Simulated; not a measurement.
# Cu4Nd4Mg2, PBE: a self-consistent calculation at fixed positions

Program: an electronic-structure code (development build), plane waves with its own PAW datasets. The cell is disordered. It was generated, and needn't be a real material.

## Input

Lengths are in Å, energies in eV and positions fractional. Keys for the starting density, mixing and convergence are left out.

```yaml
crystal:
  lattice:
    - [6.155236, -0.020474, -2.354543]
    - [0.324211, 6.546199, -0.38136]
    - [0.276937, -0.050611, 5.825192]
  atoms:
    - { symbol: Cu, position: [0.640318, 0.032982, 0.032231] }
    - { symbol: Cu, position: [0.443807, 0.758492, 0.179825] }
    - { symbol: Cu, position: [0.115897, 0.439636, 0.849698] }
    - { symbol: Cu, position: [0.496913, 0.472636, 0.860522] }
    - { symbol: Nd, position: [0.766802, 0.205745, 0.539049] }
    - { symbol: Nd, position: [0.216189, 0.926964, 0.716254] }
    - { symbol: Nd, position: [0.74311, 0.72267, 0.659845] }
    - { symbol: Nd, position: [0.26379, 0.169535, 0.250308] }
    - { symbol: Mg, position: [0.008479, 0.504351, 0.391361] }
    - { symbol: Mg, position: [0.99674, 0.822728, 0.158846] }
kpoints:
  mp_grid: { grid: [3, 3, 3], shift: [0.0, 0.0, 0.5] }
magnetization:
  spin_polarized: false
scf:
  occupations: { method: fermi_dirac }
  lower_state_search: "off"
hamiltonian:
  pseudopotentials: { kind: paw }
  xc: pbe
basis:
  ecutwfc: 420
```

## Result

- Free energy: -59662.4229 eV per cell, -5966.2423 eV per atom (its zero depends on the PAW datasets)
- Energy extrapolated to zero smearing: -59661.2634 eV per cell
- Valence electrons: 152
- k-points at the start of the run: 14
- Spin: not polarised

Electrons near each atom are the smooth valence density's integral over a sphere (radii in Å: Cu 1.40, Nd 1.40, Mg 1.40). The spheres may overlap, only waves up to 11 Å⁻¹ are summed, and the values aren't ionic charges.

| Atom | Electrons |
|---|---|
| Cu 1 | 18.38 |
| Cu 2 | 18.38 |
| Cu 3 | 18.45 |
| Cu 4 | 18.24 |
| Nd 5 | 11.62 |
| Nd 6 | 11.59 |
| Nd 7 | 11.64 |
| Nd 8 | 11.64 |
| Mg 9 | 9.12 |
| Mg 10 | 9.13 |

Long-wave Fourier components of the smooth valence density, as its integral over the cell times exp(-iG·r), in electrons:

| h k l | d, Å | Re | Im |
|---|---|---|---|
| 0 1 0 | 6.545 | -3.53 | 8.16 |
| 1 0 0 | 6.254 | -12.3 | -4.65 |
| 0 0 1 | 5.534 | 25.2 | 6.92 |
| 1 0 -1 | 4.979 | -19.4 | -13.5 |
| 1 1 0 | 4.629 | -9.63 | 3.94 |
| 1 -1 0 | 4.421 | -8.86 | 18.8 |
| 0 1 -1 | 4.327 | -8.32 | 29.1 |
| 0 1 1 | 4.131 | 12.0 | -19.0 |
| 1 1 -1 | 4.123 | 6.15 | 9.61 |
| 1 -1 -1 | 3.820 | -0.72 | 5.50 |
| 1 0 1 | 3.624 | -25.1 | -2.91 |
| 0 2 0 | 3.272 | 14.6 | 9.90 |
| 1 -1 1 | 3.176 | 4.60 | 29.4 |
| 2 0 -1 | 3.176 | 1.25 | -4.06 |

This state isn't known to be the ground state.
